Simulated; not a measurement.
# InSiSb3, revPBE: a self-consistent calculation at fixed positions

Program: an electronic-structure code (development build), plane waves with its own PAW datasets. The cell is a known structure type with other elements put in, at an estimated volume. It was generated, and needn't be a real material.

## Input

Lengths are in Å, energies in eV and positions fractional. Keys for the starting density, mixing and convergence are left out.

```yaml
crystal:
  lattice:
    - [3.384775, 5.862601, 0.0]
    - [-3.384775, 5.862601, 0.0]
    - [0.0, 0.0, 6.826275]
  atoms:
    - { symbol: In, position: [0.3333, 0.3334, 0.4999] }
    - { symbol: Si, position: [0.0, 0.0, 0.3382] }
    - { symbol: Sb, position: [0.0, 0.6601, 0.23403] }
    - { symbol: Sb, position: [0.3399, 0.0, 0.23403] }
    - { symbol: Sb, position: [0.6601, 0.3399, 0.23403] }
kpoints:
  mp_grid: { grid: [3, 3, 3], shift: [0.0, 0.0, 0.5] }
magnetization:
  spin_polarized: false
scf:
  occupations: { method: fermi_dirac }
  lower_state_search: "off"
hamiltonian:
  pseudopotentials: { kind: paw }
  xc: revpbe
basis:
  ecutwfc: 420
```

## Result

- Free energy: -25710.3751 eV per cell, -5142.0750 eV per atom (its zero depends on the PAW datasets)
- Energy extrapolated to zero smearing: -25710.2921 eV per cell
- Valence electrons: 62
- k-points at the start of the run: 14
- Spin: not polarised

Electrons near each atom are the smooth valence density's integral over a sphere (radii in Å: In 1.40, Si 1.40, Sb 1.40). The spheres may overlap, only waves up to 11 Å⁻¹ are summed, and the values aren't ionic charges.

| Atom | Electrons |
|---|---|
| In 1 | 11.38 |
| Si 2 | 3.51 |
| Sb 3 | 13.08 |
| Sb 4 | 13.08 |
| Sb 5 | 13.08 |

Long-wave Fourier components of the smooth valence density, as its integral over the cell times exp(-iG·r), in electrons:

| h k l | d, Å | Re | Im |
|---|---|---|---|
| 0 0 1 | 6.826 | -9.07 | -42.3 |
| 0 1 0 | 5.863 | -3.54 | -9.42 |
| 1 0 0 | 5.863 | -3.53 | -9.43 |
| 1 1 0 | 5.863 | -3.53 | 9.43 |
| 1 0 1 | 4.447 | 3.63 | 7.39 |
| 1 0 -1 | 4.447 | 3.73 | 9.54 |
| 0 1 1 | 4.447 | 3.64 | 7.39 |
| 0 1 -1 | 4.447 | 3.74 | 9.53 |
| 1 1 1 | 4.447 | 3.73 | -9.54 |
| 1 1 -1 | 4.447 | 3.63 | -7.39 |
| 0 0 2 | 3.413 | -21.0 | -4.43 |
| 1 -1 0 | 3.385 | -4.82 | -25.2 |
| 1 2 0 | 3.385 | -4.82 | -25.2 |
| 2 1 0 | 3.385 | -4.82 | 25.2 |

This state isn't known to be the ground state.
